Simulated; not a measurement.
# Se4TiZr, r2SCAN0: a self-consistent calculation at fixed positions

Program: an electronic-structure code (development build), plane waves with its own PAW datasets. The cell matches entry 1523424 of the Crystallography Open Database, at 0.989 times its volume per atom.

## Input

Lengths are in Å, energies in eV and positions fractional. Keys for the starting density, mixing and convergence are left out.

```yaml
crystal:
  lattice:
    - [6.078232, 0.0, 0.0]
    - [0.0, 3.655907, 0.0]
    - [0.0, 0.0, 6.177876]
  atoms:
    - { symbol: Se, position: [0.25, 0.0, 0.33] }
    - { symbol: Se, position: [0.75, 0.0, 0.67] }
    - { symbol: Ti, position: [0.0, 0.0, 0.0], spin: 1.0 }
    - { symbol: Se, position: [0.25, 0.5, 0.83] }
    - { symbol: Se, position: [0.75, 0.5, 0.17] }
    - { symbol: Zr, position: [0.0, 0.5, 0.5] }
kpoints:
  mp_grid: { grid: [2, 3, 2], shift: [0, 0, 0] }
magnetization:
  spin_polarized: true
scf:
  occupations: { method: fermi_dirac }
hamiltonian:
  pseudopotentials: { kind: paw }
  xc: r2scan0
basis:
  ecutwfc: 500
```

## Result

The hybrid ran on the mesh above. Its free energy and density were then corrected to a 3×5×3 mesh, by adding the change that an r2SCAN run showed between the two meshes.

- Free energy: -28615.4147 eV per cell, -4769.2358 eV per atom (its zero depends on the PAW datasets)
- Valence electrons: 88
- k-points at the start of the run: 8
- Spin: collinear, with every site's spin moment under 0.01 μB

Electrons near each atom are the smooth valence density's integral over a sphere (radii in Å: Se 1.40, Ti 1.40, Zr 1.40). The spheres may overlap, only waves up to 11 Å⁻¹ are summed, and the values aren't ionic charges.

| Atom | Electrons |
|---|---|
| Se 1 | 15.25 |
| Se 2 | 15.25 |
| Ti 3 | 10.78 |
| Se 4 | 15.19 |
| Se 5 | 15.19 |
| Zr 6 | 10.15 |

Long-wave Fourier components of the smooth valence density, as its integral over the cell times exp(-iG·r), in electrons:

| h k l | d, Å | Re | Im |
|---|---|---|---|
| 0 0 1 | 6.178 | 0.52 | 0.00 |
| 1 0 0 | 6.078 | 19.9 | 0.00 |
| 1 0 1 | 4.333 | 0.81 | 0.00 |
| 1 0 -1 | 4.333 | 0.88 | 0.00 |
| 0 1 0 | 3.656 | 1.06 | 0.00 |
| 0 1 1 | 3.146 | -8.19 | 0.00 |
| 0 1 -1 | 3.146 | -8.19 | 0.00 |
| 1 1 0 | 3.133 | 1.26 | 0.00 |
| 1 -1 0 | 3.133 | 1.26 | 0.00 |
| 0 0 2 | 3.089 | -10.6 | 0.00 |
| 2 0 0 | 3.039 | -30.8 | 0.00 |
| 1 1 1 | 2.794 | -24.6 | 0.00 |
| 1 1 -1 | 2.794 | 48.5 | 0.00 |
| 1 -1 1 | 2.794 | -24.6 | 0.00 |

This state isn't known to be the ground state.
